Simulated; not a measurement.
# LaIr3B2, r2SCAN: a self-consistent calculation at fixed positions

Program: an electronic-structure code (development build), plane waves with its own PAW datasets. The cell is a slab in vacuum. It was generated, and needn't be a real material.

## Input

Lengths are in Å, energies in eV and positions fractional. Keys for the starting density, mixing and convergence are left out.

```yaml
crystal:
  lattice:
    - [3.115997, 0.0, 0.0]
    - [0.07729, 5.555702, 0.0]
    - [0.0, 0.0, 17.448282]
  atoms:
    - { symbol: La, position: [0.078068, 0.572261, 0.243355] }
    - { symbol: Ir, position: [0.538417, 0.104747, 0.235208] }
    - { symbol: Ir, position: [0.432816, 0.30194, 0.087995] }
    - { symbol: Ir, position: [0.472465, 0.822019, 0.089025] }
    - { symbol: B, position: [0.035305, 0.074528, 0.11929] }
    - { symbol: B, position: [0.002884, 0.594891, 0.042397] }
kpoints:
  mp_grid: { grid: [6, 3, 1], shift: [0.5, 0.5, 0.0] }
magnetization:
  spin_polarized: false
scf:
  occupations: { method: fermi_dirac, width: 0.1242 }
  lower_state_search: "off"
hamiltonian:
  pseudopotentials: { kind: paw }
  xc: r2scan
basis:
  ecutwfc: 500
```

## Result

- Free energy: -42421.1713 eV per cell, -7070.1952 eV per atom (its zero depends on the PAW datasets)
- Energy extrapolated to zero smearing: -42421.0590 eV per cell
- Valence electrons: 68
- k-points at the start of the run: 9
- Spin: not polarised

Electrons near each atom are the smooth valence density's integral over a sphere (radii in Å: La 1.40, Ir 1.40, B 1.15). The spheres may overlap, only waves up to 11 Å⁻¹ are summed, and the values aren't ionic charges.

| Atom | Electrons |
|---|---|
| La 1 | 8.27 |
| Ir 2 | 15.78 |
| Ir 3 | 16.24 |
| Ir 4 | 16.24 |
| B 5 | 3.39 |
| B 6 | 2.64 |

Long-wave Fourier components of the smooth valence density, as its integral over the cell times exp(-iG·r), in electrons:

| h k l | d, Å | Re | Im |
|---|---|---|---|
| 0 0 1 | 17.448 | 35.4 | -47.6 |
| 0 0 2 | 8.724 | -8.55 | -36.3 |
| 0 0 3 | 5.816 | -7.81 | -10.4 |
| 0 1 0 | 5.556 | 6.45 | -6.03 |
| 0 1 1 | 5.294 | -4.36 | -7.06 |
| 0 1 -1 | 5.294 | 7.89 | 5.54 |
| 0 1 2 | 4.686 | -7.05 | 2.00 |
| 0 1 -2 | 4.686 | -3.04 | 9.40 |
| 0 0 4 | 4.362 | 1.75 | -16.7 |
| 0 1 3 | 4.017 | 0.13 | 5.25 |
| 0 1 -3 | 4.017 | -8.40 | 0.19 |
| 0 0 5 | 3.490 | -16.0 | -23.7 |
| 0 1 4 | 3.431 | 3.17 | -0.69 |
| 0 1 -4 | 3.431 | -1.11 | -5.37 |

This state isn't known to be the ground state.
